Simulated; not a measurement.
# Ba2Ga4, r2SCAN: a self-consistent calculation at fixed positions

Program: an electronic-structure code (development build), plane waves with its own PAW datasets. The cell is a known structure type with other elements put in, at an estimated volume. It was generated, and needn't be a real material.

## Input

Lengths are in Å, energies in eV and positions fractional. Keys for the starting density, mixing and convergence are left out.

```yaml
crystal:
  lattice:
    - [4.712176, 0.0, 0.0]
    - [0.0, 3.965729, 0.0]
    - [-1.719605, 0.0, 8.410795]
  atoms:
    - { symbol: Ba, position: [0.41978, 0.25, 0.2847] }
    - { symbol: Ba, position: [0.58022, 0.75, 0.7153] }
    - { symbol: Ga, position: [0.82881, 0.25, 0.02234] }
    - { symbol: Ga, position: [0.17119, 0.75, 0.97766] }
    - { symbol: Ga, position: [0.0391, 0.25, 0.6047] }
    - { symbol: Ga, position: [0.9609, 0.75, 0.3953] }
kpoints:
  mp_grid: { grid: [4, 5, 2], shift: [0.5, 0.0, 0.5] }
magnetization:
  spin_polarized: false
scf:
  occupations: { method: fermi_dirac }
  lower_state_search: "off"
hamiltonian:
  pseudopotentials: { kind: paw }
  xc: r2scan
basis:
  ecutwfc: 500
```

## Result

- Free energy: -27090.0609 eV per cell, -4515.0102 eV per atom (its zero depends on the PAW datasets)
- Energy extrapolated to zero smearing: -27089.9793 eV per cell
- Valence electrons: 72
- k-points at the start of the run: 12
- Spin: not polarised

Electrons near each atom are the smooth valence density's integral over a sphere (radii in Å: Ba 1.40, Ga 1.40). The spheres may overlap, only waves up to 11 Å⁻¹ are summed, and the values aren't ionic charges.

| Atom | Electrons |
|---|---|
| Ba 1 | 7.48 |
| Ba 2 | 7.48 |
| Ga 3 | 11.91 |
| Ga 4 | 11.91 |
| Ga 5 | 12.03 |
| Ga 6 | 12.03 |

Long-wave Fourier components of the smooth valence density, as the integral over the cell of the density times exp(-iG·r), in electrons:

| h k l | d, Å | Re | Im |
|---|---|---|---|
| 0 0 1 | 8.411 | 1.18 | 0.00 |
| 1 0 0 | 4.617 | 21.1 | 0.00 |
| 1 0 -1 | 4.439 | -4.75 | 0.00 |
| 0 0 2 | 4.205 | 15.8 | 0.00 |
| 1 0 1 | 3.743 | -3.25 | 0.00 |
| 0 1 1 | 3.587 | 0.50 | 0.00 |
| 0 1 -1 | 3.587 | -0.50 | 0.00 |
| 1 0 -2 | 3.475 | 18.6 | 0.00 |
| 1 1 0 | 3.008 | 8.16 | 0.00 |
| 1 -1 0 | 3.008 | -8.16 | 0.00 |
| 1 1 -1 | 2.958 | 4.57 | 0.00 |
| 1 -1 -1 | 2.958 | -4.57 | 0.00 |
| 0 1 2 | 2.885 | -19.4 | 0.00 |
| 0 1 -2 | 2.885 | 19.4 | 0.00 |

This state isn't known to be the ground state.
